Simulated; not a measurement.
# Mo2InO8RbIr, a composed functional: a self-consistent calculation at fixed positions

Program: an electronic-structure code (development build), plane waves with its own PAW datasets. The cell is a crystal's, with a point defect. It was generated, and needn't be a real material.

## Input

Lengths are in Å, energies in eV and positions fractional. Keys for the starting density, mixing and convergence are left out.

```yaml
crystal:
  lattice:
    - [5.954885, 0.07352, -0.016352]
    - [-2.913772, 5.022956, -0.011858]
    - [-0.021428, -0.030316, 7.820876]
  atoms:
    - { symbol: Mo, position: [0.327307, 0.687308, 0.242229] }
    - { symbol: Mo, position: [0.655677, 0.315729, 0.763327] }
    - { symbol: In, position: [0.001971, 0.994852, 0.004117] }
    - { symbol: O, position: [0.312512, 0.667788, 0.489859] }
    - { symbol: O, position: [0.6755, 0.328957, 0.508447] }
    - { symbol: Rb, position: [0.99714, 0.986556, 0.506465] }
    - { symbol: O, position: [0.147331, 0.290527, 0.161297] }
    - { symbol: O, position: [0.70078, 0.853756, 0.176092] }
    - { symbol: O, position: [0.156059, 0.864417, 0.174474] }
    - { symbol: O, position: [0.295051, 0.144653, 0.824709] }
    - { symbol: O, position: [0.861907, 0.701934, 0.827613] }
    - { symbol: O, position: [0.847799, 0.153716, 0.829922] }
    - { symbol: Ir, position: [0.447805, 0.65559, 0.868474] }
kpoints:
  mp_grid: { grid: [4, 4, 3], shift: [0.0, 0.0, 0.5] }
magnetization:
  spin_polarized: false
scf:
  occupations: { method: fermi_dirac, width: 0.0139 }
  lower_state_search: "off"
hamiltonian:
  pseudopotentials: { kind: paw }
  xc: { exchange: r2scan, correlation: pbesol }
basis:
  ecutwfc: 500
```

## Result

- Free energy: -35368.5493 eV per cell, -2720.6576 eV per atom (its zero depends on the PAW datasets)
- Energy extrapolated to zero smearing: -35368.5455 eV per cell
- Valence electrons: 115
- k-points at the start of the run: 26
- Spin: not polarised

Electrons near each atom are the smooth valence density's integral over a sphere (radii in Å: Mo 1.40, In 1.40, O 0.95, Rb 1.40, Ir 1.40). The spheres may overlap, only waves up to 11 Å⁻¹ are summed, and the values aren't ionic charges.

| Atom | Electrons |
|---|---|
| Mo 1 | 12.75 |
| Mo 2 | 12.84 |
| In 3 | 12.19 |
| O 4 | 5.52 |
| O 5 | 5.47 |
| Rb 6 | 7.47 |
| O 7 | 5.67 |
| O 8 | 5.64 |
| O 9 | 5.77 |
| O 10 | 5.68 |
| O 11 | 5.68 |
| O 12 | 5.71 |
| Ir 13 | 15.52 |

Long-wave Fourier components of the smooth valence density, as its integral over the cell times exp(-iG·r), in electrons:

| h k l | d, Å | Re | Im |
|---|---|---|---|
| 0 0 1 | 7.821 | 20.8 | 11.4 |
| 1 0 0 | 5.188 | -2.11 | -5.61 |
| 1 -1 0 | 5.076 | 10.9 | 11.2 |
| 0 1 0 | 5.058 | 5.63 | 11.9 |
| 1 0 -1 | 4.340 | 23.8 | 6.46 |
| 1 0 1 | 4.306 | -16.4 | -12.4 |
| 0 1 -1 | 4.263 | -8.82 | 12.3 |
| 1 -1 -1 | 4.259 | 2.24 | 5.56 |
| 1 -1 1 | 4.256 | 29.1 | 11.4 |
| 0 1 1 | 4.232 | 24.2 | 0.08 |
| 0 0 2 | 3.910 | -11.5 | 11.7 |
| 1 0 -2 | 3.136 | 15.7 | 11.1 |
| 1 0 2 | 3.110 | 9.75 | -10.3 |
| 0 1 -2 | 3.105 | 12.1 | 6.37 |

This state isn't known to be the ground state.
